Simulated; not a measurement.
# Br4Be2, r2SCAN: a self-consistent calculation at fixed positions

Program: an electronic-structure code (development build), plane waves with its own PAW datasets. The cell is a crystal's, with a point defect. It was generated, and needn't be a real material.

## Input

Lengths are in Å, energies in eV and positions fractional. Keys for the starting density, mixing and convergence are left out.

```yaml
crystal:
  lattice:
    - [0.035373, 0.00274, 5.539936]
    - [5.380686, 0.073076, 0.035539]
    - [2.740923, 5.419112, -2.749627]
  atoms:
    - { symbol: Br, position: [0.113185, 0.107199, 0.21926] }
    - { symbol: Be, position: [0.90899, 0.911887, 0.82199] }
    - { symbol: Br, position: [0.387863, 0.33157, 0.797357] }
    - { symbol: Br, position: [0.599937, 0.626554, 0.250907] }
    - { symbol: Be, position: [0.241499, 0.974341, 0.04801] }
    - { symbol: Br, position: [0.774765, 0.972493, 0.010518] }
kpoints:
  mp_grid: { grid: [4, 4, 4], shift: [0.0, 0.5, 0.0] }
magnetization:
  spin_polarized: false
scf:
  occupations: { method: methfessel_paxton, width: 0.0393 }
hamiltonian:
  pseudopotentials: { kind: paw }
  xc: r2scan
basis:
  ecutwfc: 500
```

## Result

- Free energy: -11350.9554 eV per cell, -1891.8259 eV per atom (its zero depends on the PAW datasets)
- Energy extrapolated to zero smearing: -11350.9555 eV per cell
- Valence electrons: 32
- k-points at the start of the run: 32
- Spin: not polarised

Electrons near each atom are the smooth valence density's integral over a sphere (radii in Å: Br 1.40, Be 1.31). The spheres may overlap, only waves up to 11 Å⁻¹ are summed, and the values aren't ionic charges.

| Atom | Electrons |
|---|---|
| Br 1 | 6.51 |
| Be 2 | 2.14 |
| Br 3 | 6.22 |
| Br 4 | 6.22 |
| Be 5 | 2.51 |
| Br 6 | 6.83 |

Long-wave Fourier components of the smooth valence density, as its integral over the cell times exp(-iG·r), in electrons:

| h k l | d, Å | Re | Im |
|---|---|---|---|
| 0 0 1 | 5.383 | 9.58 | -5.04 |
| 1 0 0 | 4.927 | -2.33 | 0.42 |
| 1 0 -1 | 4.924 | -1.36 | 4.89 |
| 0 1 1 | 4.863 | 10.8 | -2.94 |
| 0 1 0 | 4.762 | 4.63 | -2.28 |
| 1 1 0 | 3.884 | 1.23 | -0.29 |
| 1 -1 -1 | 3.834 | 1.76 | 6.18 |
| 1 1 1 | 3.179 | -9.08 | 1.88 |
| 1 -1 -2 | 3.150 | -8.04 | 1.67 |
| 1 1 -1 | 3.121 | 9.50 | 4.35 |
| 1 -1 0 | 3.096 | 10.4 | 1.45 |
| 0 1 2 | 3.022 | 4.57 | 0.59 |
| 1 0 1 | 3.013 | 2.17 | -0.02 |
| 1 0 -2 | 3.011 | 2.46 | 5.51 |

This state isn't known to be the ground state.
